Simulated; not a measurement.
# F3RbCaSeHO4, PBE: a self-consistent calculation at fixed positions

Program: an electronic-structure code (development build), plane waves with its own PAW datasets. The cell is a stack of two films. It was generated, and needn't be a real material.

## Input

Lengths are in Å, energies in eV and positions fractional. Keys for the starting density, mixing and convergence are left out.

```yaml
crystal:
  lattice:
    - [4.567373, -0.011699, -0.033604]
    - [0.011699, -4.52715, -0.068633]
    - [-0.060835, 0.124248, 8.370692]
  atoms:
    - { symbol: F, position: [0.810884, 0.797006, 0.393746] }
    - { symbol: F, position: [0.296017, 0.291273, 0.401926] }
    - { symbol: F, position: [0.798225, 0.3145, 0.135784] }
    - { symbol: Rb, position: [0.302151, 0.795869, 0.145967] }
    - { symbol: Ca, position: [0.854236, 0.329378, 0.39066] }
    - { symbol: Se, position: [0.161107, 0.733284, 0.827942] }
    - { symbol: H, position: [0.183137, 0.299381, 0.596842] }
    - { symbol: O, position: [0.038604, 0.974683, 0.688334] }
    - { symbol: O, position: [0.426542, 0.878735, 0.935934] }
    - { symbol: O, position: [0.295207, 0.524573, 0.712846] }
    - { symbol: O, position: [0.958199, 0.640524, 0.924549] }
kpoints:
  mp_grid: { grid: [4, 4, 2], shift: [0.5, 0.0, 0.5] }
magnetization:
  spin_polarized: false
scf:
  occupations: { method: fermi_dirac }
  lower_state_search: "off"
hamiltonian:
  pseudopotentials: { kind: paw }
  xc: pbe
total_charge: 1
basis:
  ecutwfc: 420
```

## Result

- Free energy: -15254.6595 eV per cell, -1386.7872 eV per atom (its zero depends on the PAW datasets)
- Energy extrapolated to zero smearing: -15254.4847 eV per cell
- Valence electrons: 80
- k-points at the start of the run: 16
- Spin: not polarised

Electrons near each atom are the smooth valence density's integral over a sphere (radii in Å: F 0.96, Rb 1.40, Ca 1.40, Se 1.40, H 0.66, O 0.95). The spheres may overlap, only waves up to 11 Å⁻¹ are summed, and the values aren't ionic charges.

| Atom | Electrons |
|---|---|
| F 1 | 6.62 |
| F 2 | 6.67 |
| F 3 | 6.57 |
| Rb 4 | 7.77 |
| Ca 5 | 8.72 |
| Se 6 | 20.81 |
| H 7 | 0.39 |
| O 8 | 5.55 |
| O 9 | 5.79 |
| O 10 | 6.03 |
| O 11 | 6.58 |

Long-wave Fourier components of the smooth valence density, as its integral over the cell times exp(-iG·r), in electrons:

| h k l | d, Å | Re | Im |
|---|---|---|---|
| 0 0 1 | 8.367 | 4.65 | 4.15 |
| 1 0 0 | 4.567 | 16.0 | -12.8 |
| 0 1 0 | 4.526 | -5.18 | 15.0 |
| 0 0 2 | 4.184 | -5.80 | 18.9 |
| 1 0 -1 | 4.033 | -21.3 | -13.2 |
| 0 1 -1 | 4.032 | 19.7 | 15.8 |
| 1 0 1 | 3.985 | 17.5 | -0.41 |
| 0 1 1 | 3.932 | -17.6 | 17.4 |
| 1 1 0 | 3.222 | 10.5 | 3.74 |
| 1 -1 0 | 3.207 | -15.7 | -4.76 |
| 0 1 -2 | 3.119 | 11.1 | -1.40 |
| 1 0 -2 | 3.107 | -6.19 | 3.02 |
| 1 0 2 | 3.063 | -2.72 | 15.9 |
| 1 1 -1 | 3.039 | 21.0 | -12.8 |

This state isn't known to be the ground state.
